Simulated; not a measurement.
# LuKSe2, a composed functional: a self-consistent calculation at fixed positions

Program: an electronic-structure code (development build), plane waves with its own PAW datasets. The cell is a known structure type with other elements put in, then strained and with its atoms displaced. It was generated, and needn't be a real material.

## Input

Lengths are in Å, energies in eV and positions fractional. Keys for the starting density, mixing and convergence are left out.

```yaml
crystal:
  lattice:
    - [3.976582, -0.034454, 0.039327]
    - [-2.018129, 3.435046, -0.047042]
    - [-1.925635, 1.098136, 7.403875]
  atoms:
    - { symbol: Lu, position: [0.50398, 0.505785, 0.502654] }
    - { symbol: K, position: [0.013821, 0.972978, 0.001311] }
    - { symbol: Se, position: [0.229126, 0.752436, 0.709104] }
    - { symbol: Se, position: [0.793128, 0.226994, 0.303308] }
kpoints:
  mp_grid: { grid: [5, 5, 3], shift: [0.0, 0.5, 0.5] }
magnetization:
  spin_polarized: false
scf:
  occupations: { method: fermi_dirac }
  lower_state_search: "off"
hamiltonian:
  pseudopotentials: { kind: paw }
  xc:
    exchange: { pbe: { weight: 1.0, kappa: 0.635, mu: 0.1228 } }
    correlation: pbe
basis:
  ecutwfc: 420
```

## Result

- Free energy: -26945.6434 eV per cell, -6736.4108 eV per atom (its zero depends on the PAW datasets)
- Energy extrapolated to zero smearing: -26945.6434 eV per cell
- Valence electrons: 66
- k-points at the start of the run: 38
- Spin: not polarised

Electrons near each atom are the smooth valence density's integral over a sphere (radii in Å: Lu 1.40, K 1.40, Se 1.40). The spheres may overlap, only waves up to 11 Å⁻¹ are summed, and the values aren't ionic charges.

| Atom | Electrons |
|---|---|
| Lu 1 | 22.96 |
| K 2 | 7.91 |
| Se 3 | 15.18 |
| Se 4 | 15.20 |

Long-wave Fourier components of the smooth valence density, as its integral over the cell times exp(-iG·r), in electrons:

| h k l | d, Å | Re | Im |
|---|---|---|---|
| 0 0 1 | 7.431 | -23.9 | 0.67 |
| 0 0 2 | 3.715 | 4.53 | 0.87 |
| 1 -1 -1 | 3.409 | -12.6 | -1.94 |
| 0 1 0 | 3.386 | -10.9 | 1.74 |
| 1 0 0 | 3.376 | -8.00 | -0.36 |
| 1 -1 0 | 3.330 | 1.26 | 1.83 |
| 1 0 -1 | 3.254 | 0.44 | 0.14 |
| 0 1 1 | 3.253 | 0.80 | -0.66 |
| 0 1 -1 | 2.934 | 41.8 | 2.62 |
| 1 0 1 | 2.921 | 40.5 | -3.23 |
| 1 -1 -2 | 2.909 | 42.0 | -1.56 |
| 1 -1 1 | 2.768 | -0.74 | -3.10 |
| 1 0 -2 | 2.698 | -3.82 | -0.39 |
| 0 1 2 | 2.692 | -1.62 | 1.69 |

This state isn't known to be the ground state.
